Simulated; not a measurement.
# PaNa3F8, r2SCAN: a self-consistent calculation at fixed positions

Program: an electronic-structure code (development build), plane waves with its own PAW datasets. The cell is strained, with displaced atoms. It was generated, and needn't be a real material.

## Input

Lengths are in Å, energies in eV and positions fractional. Keys for the starting density, mixing and convergence are left out.

```yaml
crystal:
  lattice:
    - [0.006011, 5.425998, 0.048561]
    - [5.449538, 0.006011, 0.011911]
    - [2.715901, 2.667599, -5.441093]
  atoms:
    - { symbol: Pa, position: [0.97927, 0.968504, 0.007124] }
    - { symbol: Na, position: [0.236671, 0.745152, 0.521798] }
    - { symbol: Na, position: [0.74433, 0.160657, 0.568601] }
    - { symbol: Na, position: [0.530241, 0.447003, 0.979737] }
    - { symbol: F, position: [0.348478, 0.369556, 0.7405] }
    - { symbol: F, position: [0.38563, 0.84678, 0.731664] }
    - { symbol: F, position: [0.90491, 0.873001, 0.730231] }
    - { symbol: F, position: [0.932776, 0.375594, 0.711041] }
    - { symbol: F, position: [0.667211, 0.147737, 0.191933] }
    - { symbol: F, position: [0.652957, 0.650592, 0.224262] }
    - { symbol: F, position: [0.097636, 0.629489, 0.26506] }
    - { symbol: F, position: [0.166668, 0.118996, 0.198766] }
kpoints:
  mp_grid: { grid: [4, 4, 4], shift: [0.5, 0.0, 0.0] }
magnetization:
  spin_polarized: false
scf:
  occupations: { method: fermi_dirac, width: 0.0573 }
  lower_state_search: "off"
hamiltonian:
  pseudopotentials: { kind: paw }
  xc: r2scan
basis:
  ecutwfc: 500
```

## Result

- Free energy: -24619.3531 eV per cell, -2051.6128 eV per atom (its zero depends on the PAW datasets)
- Energy extrapolated to zero smearing: -24619.3531 eV per cell
- Valence electrons: 96
- k-points at the start of the run: 32
- Spin: not polarised

Electrons near each atom are the smooth valence density's integral over a sphere (radii in Å: Pa 1.40, Na 1.40, F 0.96). The spheres may overlap, only waves up to 11 Å⁻¹ are summed, and the values aren't ionic charges.

| Atom | Electrons |
|---|---|
| Pa 1 | 9.60 |
| Na 2 | 8.61 |
| Na 3 | 8.63 |
| Na 4 | 8.49 |
| F 5 | 6.72 |
| F 6 | 6.73 |
| F 7 | 6.78 |
| F 8 | 6.74 |
| F 9 | 6.77 |
| F 10 | 6.77 |
| F 11 | 6.72 |
| F 12 | 6.74 |

Long-wave Fourier components of the smooth valence density, as its integral over the cell times exp(-iG·r), in electrons:

| h k l | d, Å | Re | Im |
|---|---|---|---|
| 0 0 1 | 5.471 | 2.88 | 5.79 |
| 1 0 0 | 4.895 | 5.12 | 0.71 |
| 0 1 0 | 4.886 | 4.09 | 1.23 |
| 0 1 1 | 4.870 | 2.48 | -5.62 |
| 1 0 1 | 4.827 | -0.01 | 3.58 |
| 1 1 1 | 3.849 | -1.04 | 2.61 |
| 1 -1 0 | 3.841 | -0.56 | 0.06 |
| 1 1 0 | 3.171 | 20.7 | 7.36 |
| 1 -1 -1 | 3.158 | 31.1 | -4.88 |
| 1 -1 1 | 3.129 | 18.9 | -9.43 |
| 1 1 2 | 3.125 | 23.2 | 0.69 |
| 1 0 -1 | 3.052 | -6.42 | 3.92 |
| 0 1 -1 | 3.037 | -4.02 | -4.82 |
| 0 1 2 | 3.025 | -4.75 | -9.61 |

This state isn't known to be the ground state.
